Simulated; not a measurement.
# CaIr2O6, a composed functional: a self-consistent calculation at fixed positions

Program: an electronic-structure code (development build), plane waves with its own PAW datasets. The cell is a crystal's, with a point defect. It was generated, and needn't be a real material.

## Input

Lengths are in Å, energies in eV and positions fractional. Keys for the starting density, mixing and convergence are left out.

```yaml
crystal:
  lattice:
    - [3.220305, 0.027346, 0.006735]
    - [1.567067, -5.046259, -0.008556]
    - [-0.015673, -0.017611, -7.104259]
  atoms:
    - { symbol: Ca, position: [0.249606, 0.512756, 0.758059] }
    - { symbol: Ir, position: [0.9618, 0.998791, 0.997227] }
    - { symbol: Ir, position: [0.019609, 0.988391, 0.493739] }
    - { symbol: O, position: [0.9106, 0.160715, 0.748495] }
    - { symbol: O, position: [0.03612, 0.86108, 0.250151] }
    - { symbol: O, position: [0.631039, 0.760646, 0.938579] }
    - { symbol: O, position: [0.370176, 0.249426, 0.432719] }
    - { symbol: O, position: [0.398219, 0.25951, 0.039954] }
    - { symbol: O, position: [0.613354, 0.757627, 0.551169] }
kpoints:
  mp_grid: { grid: [4, 2, 2], shift: [0, 0, 0] }
magnetization:
  spin_polarized: false
scf:
  occupations: { method: cold, width: 0.0424 }
hamiltonian:
  pseudopotentials: { kind: paw }
  xc: { preset: r2scan0, exx: 0.32 }
basis:
  ecutwfc: 500
```

## Result

The hybrid ran on the mesh above. Its free energy and density were then corrected to a 6×4×3 mesh, by adding the change that an r2SCAN run showed between the two meshes.

- Free energy: -29109.1200 eV per cell, -3234.3467 eV per atom (its zero depends on the PAW datasets)
- Valence electrons: 80
- k-points at the start of the run: 12
- Spin: not polarised

Electrons near each atom are the smooth valence density's integral over a sphere (radii in Å: Ca 1.40, Ir 1.40, O 0.95). The spheres may overlap, only waves up to 11 Å⁻¹ are summed, and the values aren't ionic charges.

| Atom | Electrons |
|---|---|
| Ca 1 | 8.52 |
| Ir 2 | 16.36 |
| Ir 3 | 16.29 |
| O 4 | 5.80 |
| O 5 | 5.71 |
| O 6 | 5.71 |
| O 7 | 5.54 |
| O 8 | 5.62 |
| O 9 | 5.68 |

Long-wave Fourier components of the smooth valence density, as its integral over the cell times exp(-iG·r), in electrons:

| h k l | d, Å | Re | Im |
|---|---|---|---|
| 0 0 1 | 7.104 | 0.58 | 8.42 |
| 0 1 0 | 5.059 | 25.9 | 1.15 |
| 0 1 1 | 4.130 | 0.16 | -8.46 |
| 0 1 -1 | 4.112 | -1.29 | 6.15 |
| 0 0 2 | 3.552 | 21.0 | 3.62 |
| 1 0 0 | 3.083 | 14.4 | -2.91 |
| 1 1 0 | 3.053 | 15.1 | 9.08 |
| 0 1 2 | 2.914 | 19.8 | 1.36 |
| 0 1 -2 | 2.901 | 18.6 | -0.04 |
| 1 0 -1 | 2.834 | 1.46 | 4.39 |
| 1 0 1 | 2.823 | -2.52 | 2.88 |
| 1 1 -1 | 2.808 | -3.11 | 3.89 |
| 1 1 1 | 2.803 | 3.14 | 4.60 |
| 0 2 0 | 2.530 | 2.70 | 2.09 |

This state isn't known to be the ground state.
